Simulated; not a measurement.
# ScSi2, revPBE with spin-orbit coupling: a self-consistent calculation at fixed positions

Program: an electronic-structure code (development build), plane waves with its own PAW datasets. The cell matches entry 1538810 of the Crystallography Open Database, at 1.042 times its volume per atom.

## Input

Lengths are in Å, energies in eV and positions fractional. Keys for the starting density, mixing and convergence are left out.

```yaml
crystal:
  lattice:
    - [3.71115668, 0.0, 0.0]
    - [-1.85557834, 3.21395294, 0.0]
    - [0.0, 0.0, 3.9240919]
  atoms:
    - { symbol: Sc, position: [0.0, 0.0, 0.0] }
    - { symbol: Si, position: [0.3333, 0.6667, 0.5] }
    - { symbol: Si, position: [0.6666, 0.3333, 0.5] }
kpoints:
  mp_grid: { grid: [6, 6, 5], shift: [0.0, 0.0, 0.0] }
magnetization:
  noncollinear: true
  spin_orbit: true
scf:
  occupations: { method: fermi_dirac }
hamiltonian:
  pseudopotentials: { kind: paw_fr }
  xc: revpbe
basis:
  ecutwfc: 420
```

## Result

- Free energy: -3415.4689 eV per cell, -1138.4896 eV per atom (its zero depends on the PAW datasets)
- Energy extrapolated to zero smearing: -3415.4459 eV per cell
- Valence electrons: 19
- k-points at the start of the run: 39
- Spin: spinor wavefunctions, with every site's spin moment under 0.01 μB

Electrons near each atom are the smooth valence density's integral over a sphere (radii in Å: Sc 1.40, Si 1.40). The spheres may overlap, only waves up to 11 Å⁻¹ are summed, and the values aren't ionic charges.

| Atom | Electrons |
|---|---|
| Sc 1 | 9.65 |
| Si 2 | 4.15 |
| Si 3 | 4.15 |

Long-wave Fourier components of the smooth valence density, as its integral over the cell times exp(-iG·r), in electrons:

| h k l | d, Å | Re | Im |
|---|---|---|---|
| 0 0 1 | 3.924 | 3.81 | 0.00 |
| 1 0 0 | 3.214 | 5.37 | 0.00 |
| 1 -1 0 | 3.214 | 5.37 | 0.00 |
| 0 1 0 | 3.214 | 5.37 | 0.00 |
| 1 0 1 | 2.486 | 5.82 | 0.00 |
| 1 0 -1 | 2.486 | 5.82 | 0.00 |
| 1 -1 1 | 2.486 | 5.82 | 0.00 |
| 1 -1 -1 | 2.486 | 5.82 | 0.00 |
| 0 1 1 | 2.486 | 5.82 | 0.00 |
| 0 1 -1 | 2.486 | 5.82 | 0.00 |
| 0 0 2 | 1.962 | 4.03 | 0.00 |
| 2 -1 0 | 1.856 | 3.45 | 0.00 |
| 1 1 0 | 1.856 | 3.45 | 0.00 |
| 1 -2 0 | 1.856 | 3.45 | 0.00 |

This state isn't known to be the ground state.
